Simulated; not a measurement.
# Rb2Cl6Pt2, r2SCAN: a self-consistent calculation at fixed positions

Program: an electronic-structure code (development build), plane waves with its own PAW datasets. The cell is a known structure type with other elements put in, then strained and with its atoms displaced. It was generated, and needn't be a real material.

## Input

Lengths are in Å, energies in eV and positions fractional. Keys for the starting density, mixing and convergence are left out.

```yaml
crystal:
  lattice:
    - [7.011405, -0.073082, -0.002571]
    - [-3.568993, 6.018281, 0.058075]
    - [-0.002183, 0.055684, 5.871579]
  atoms:
    - { symbol: Rb, position: [0.326204, 0.663363, 0.730945] }
    - { symbol: Rb, position: [0.695603, 0.366087, 0.245136] }
    - { symbol: Cl, position: [0.206215, 0.859225, 0.261382] }
    - { symbol: Cl, position: [0.326906, 0.186377, 0.73699] }
    - { symbol: Cl, position: [0.101648, 0.30027, 0.260985] }
    - { symbol: Cl, position: [0.848835, 0.172098, 0.805881] }
    - { symbol: Cl, position: [0.649791, 0.799858, 0.257845] }
    - { symbol: Cl, position: [0.869046, 0.75191, 0.771467] }
    - { symbol: Pt, position: [0.992246, 0.025218, 0.014943] }
    - { symbol: Pt, position: [0.988617, 0.969633, 0.504128] }
kpoints:
  mp_grid: { grid: [3, 3, 3], shift: [0.5, 0.0, 0.5] }
magnetization:
  spin_polarized: false
scf:
  occupations: { method: fermi_dirac, width: 0.0194 }
  lower_state_search: "off"
hamiltonian:
  pseudopotentials: { kind: paw }
  xc: r2scan
basis:
  ecutwfc: 500
```

## Result

- Free energy: -38138.3805 eV per cell, -3813.8381 eV per atom (its zero depends on the PAW datasets)
- Energy extrapolated to zero smearing: -38138.3794 eV per cell
- Valence electrons: 96
- k-points at the start of the run: 14
- Spin: not polarised

Electrons near each atom are the smooth valence density's integral over a sphere (radii in Å: Rb 1.40, Cl 1.28, Pt 1.40). The spheres may overlap, only waves up to 11 Å⁻¹ are summed, and the values aren't ionic charges.

| Atom | Electrons |
|---|---|
| Rb 1 | 7.45 |
| Rb 2 | 7.46 |
| Cl 3 | 6.25 |
| Cl 4 | 6.27 |
| Cl 5 | 6.42 |
| Cl 6 | 6.46 |
| Cl 7 | 6.28 |
| Cl 8 | 6.81 |
| Pt 9 | 17.45 |
| Pt 10 | 17.37 |

Long-wave Fourier components of the smooth valence density, as its integral over the cell times exp(-iG·r), in electrons:

| h k l | d, Å | Re | Im |
|---|---|---|---|
| 1 -1 0 | 6.104 | 31.3 | 3.51 |
| 1 0 0 | 5.993 | 33.0 | 1.65 |
| 0 1 0 | 5.980 | 31.3 | 1.10 |
| 0 0 1 | 5.871 | 0.50 | -1.56 |
| 1 -1 -1 | 4.253 | 1.56 | 2.89 |
| 0 1 1 | 4.230 | -1.02 | -5.15 |
| 1 0 1 | 4.213 | 5.59 | 2.76 |
| 1 -1 1 | 4.210 | -2.84 | 6.81 |
| 1 0 -1 | 4.175 | -2.33 | 3.30 |
| 0 1 -1 | 4.150 | 2.35 | -7.13 |
| 2 -1 0 | 3.505 | 24.7 | 6.08 |
| 1 -2 0 | 3.497 | 25.3 | -1.66 |
| 1 1 0 | 3.435 | 26.4 | -2.34 |
| 2 -2 0 | 3.052 | 8.79 | 0.73 |

This state isn't known to be the ground state.
